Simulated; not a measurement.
# S2Au3Cs, r2SCAN: a self-consistent calculation at fixed positions

Program: an electronic-structure code (development build), plane waves with its own PAW datasets. The cell matches entry 1510489 of the Crystallography Open Database, at 0.984 times its volume per atom.

## Input

Lengths are in Å, energies in eV and positions fractional. Keys for the starting density, mixing and convergence are left out.

```yaml
crystal:
  lattice:
    - [6.159438, 0.0, 0.0]
    - [-3.079719, 5.334231, 0.0]
    - [0.0, 0.0, 5.053286]
  atoms:
    - { symbol: S, position: [0.6667, 0.3333, 0.293] }
    - { symbol: S, position: [0.3333, 0.6667, 0.707] }
    - { symbol: Au, position: [0.5, 0.0, 0.0] }
    - { symbol: Au, position: [0.0, 0.5, 0.0] }
    - { symbol: Au, position: [0.5, 0.5, 0.0] }
    - { symbol: Cs, position: [0.0, 0.0, 0.5] }
kpoints:
  mp_grid: { grid: [4, 4, 4], shift: [0.0, 0.0, 0.0] }
magnetization:
  spin_polarized: false
scf:
  occupations: { method: fermi_dirac }
  lower_state_search: "off"
hamiltonian:
  pseudopotentials: { kind: paw }
  xc: r2scan
basis:
  ecutwfc: 500
```

## Result

- Free energy: -46991.4160 eV per cell, -7831.9027 eV per atom (its zero depends on the PAW datasets)
- Energy extrapolated to zero smearing: -46991.4160 eV per cell
- Valence electrons: 78
- k-points at the start of the run: 24
- Spin: not polarised

Electrons near each atom are the smooth valence density's integral over a sphere (radii in Å: S 1.32, Au 1.40, Cs 1.40). The spheres may overlap, only waves up to 11 Å⁻¹ are summed, and the values aren't ionic charges.

| Atom | Electrons |
|---|---|
| S 1 | 5.58 |
| S 2 | 5.58 |
| Au 3 | 17.99 |
| Au 4 | 17.99 |
| Au 5 | 17.99 |
| Cs 6 | 6.67 |

Long-wave Fourier components of the smooth valence density, as the integral over the cell of the density times exp(-iG·r), in electrons:

| h k l | d, Å | Re | Im |
|---|---|---|---|
| 0 1 0 | 5.334 | -14.8 | 0.00 |
| 1 0 0 | 5.334 | -14.8 | 0.00 |
| 1 -1 0 | 5.334 | -14.8 | 0.00 |
| 0 0 1 | 5.053 | 39.3 | 0.00 |
| 0 1 1 | 3.668 | -22.5 | 0.00 |
| 0 1 -1 | 3.668 | -11.2 | 0.00 |
| 1 0 1 | 3.668 | -11.2 | 0.00 |
| 1 0 -1 | 3.668 | -22.5 | 0.00 |
| 1 -1 1 | 3.668 | -22.5 | 0.00 |
| 1 -1 -1 | 3.668 | -11.2 | 0.00 |
| 1 1 0 | 3.080 | -3.53 | 0.00 |
| 2 -1 0 | 3.080 | -3.53 | 0.00 |
| 1 -2 0 | 3.080 | -3.53 | 0.00 |
| 0 2 0 | 2.667 | 31.6 | 0.00 |

This state isn't known to be the ground state.
